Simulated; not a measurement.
# Ce3GaBr3, r2SCAN: a self-consistent calculation at fixed positions

Program: an electronic-structure code (development build), plane waves with its own PAW datasets. The cell is strained, with displaced atoms. It was generated, and needn't be a real material.

## Input

Lengths are in Å, energies in eV and positions fractional. Keys for the starting density, mixing and convergence are left out.

```yaml
crystal:
  lattice:
    - [6.246067, 0.014222, 0.009242]
    - [0.014222, 5.90819, -0.083524]
    - [0.009242, -0.083524, 6.009788]
  atoms:
    - { symbol: Ce, position: [0.525994, 0.482927, 0.992806] }
    - { symbol: Ce, position: [0.019466, 0.497815, 0.445465] }
    - { symbol: Ce, position: [0.475745, 0.975543, 0.491829] }
    - { symbol: Ga, position: [0.508332, 0.457574, 0.497871] }
    - { symbol: Br, position: [0.478217, 0.979622, 0.990289] }
    - { symbol: Br, position: [0.030731, 0.485352, 0.013713] }
    - { symbol: Br, position: [0.005938, 0.991533, 0.440752] }
kpoints:
  mp_grid: { grid: [3, 3, 3], shift: [0.0, 0.5, 0.5] }
magnetization:
  spin_polarized: false
scf:
  occupations: { method: fermi_dirac }
  lower_state_search: standard
hamiltonian:
  pseudopotentials: { kind: paw }
  xc: r2scan
basis:
  ecutwfc: 500
```

## Result

- Free energy: -31946.6074 eV per cell, -4563.8011 eV per atom (its zero depends on the PAW datasets)
- Energy extrapolated to zero smearing: -31946.2286 eV per cell
- Valence electrons: 70
- k-points at the start of the run: 14
- Spin: not polarised

Electrons near each atom are the smooth valence density's integral over a sphere (radii in Å: Ce 1.40, Ga 1.40, Br 1.40). The spheres may overlap, only waves up to 11 Å⁻¹ are summed, and the values aren't ionic charges.

| Atom | Electrons |
|---|---|
| Ce 1 | 9.30 |
| Ce 2 | 9.37 |
| Ce 3 | 9.31 |
| Ga 4 | 12.17 |
| Br 5 | 6.20 |
| Br 6 | 6.24 |
| Br 7 | 6.19 |

Long-wave Fourier components of the smooth valence density, as its integral over the cell times exp(-iG·r), in electrons:

| h k l | d, Å | Re | Im |
|---|---|---|---|
| 1 0 0 | 6.246 | -15.5 | -2.53 |
| 0 0 1 | 6.008 | -14.6 | -5.53 |
| 0 1 0 | 5.906 | -15.1 | -2.33 |
| 1 0 1 | 4.337 | -0.58 | -3.40 |
| 1 0 -1 | 4.323 | 0.46 | 5.78 |
| 1 1 0 | 4.302 | -0.43 | -0.14 |
| 1 -1 0 | 4.281 | -1.28 | -3.52 |
| 0 1 -1 | 4.272 | -1.09 | 0.10 |
| 0 1 1 | 4.154 | -0.78 | 1.98 |
| 1 1 -1 | 3.528 | -3.97 | -3.08 |
| 1 -1 1 | 3.524 | -3.10 | 3.33 |
| 1 1 1 | 3.468 | -3.48 | -0.78 |
| 1 -1 -1 | 3.450 | -3.66 | 1.05 |
| 2 0 0 | 3.123 | 32.2 | -2.76 |

This state isn't known to be the ground state.
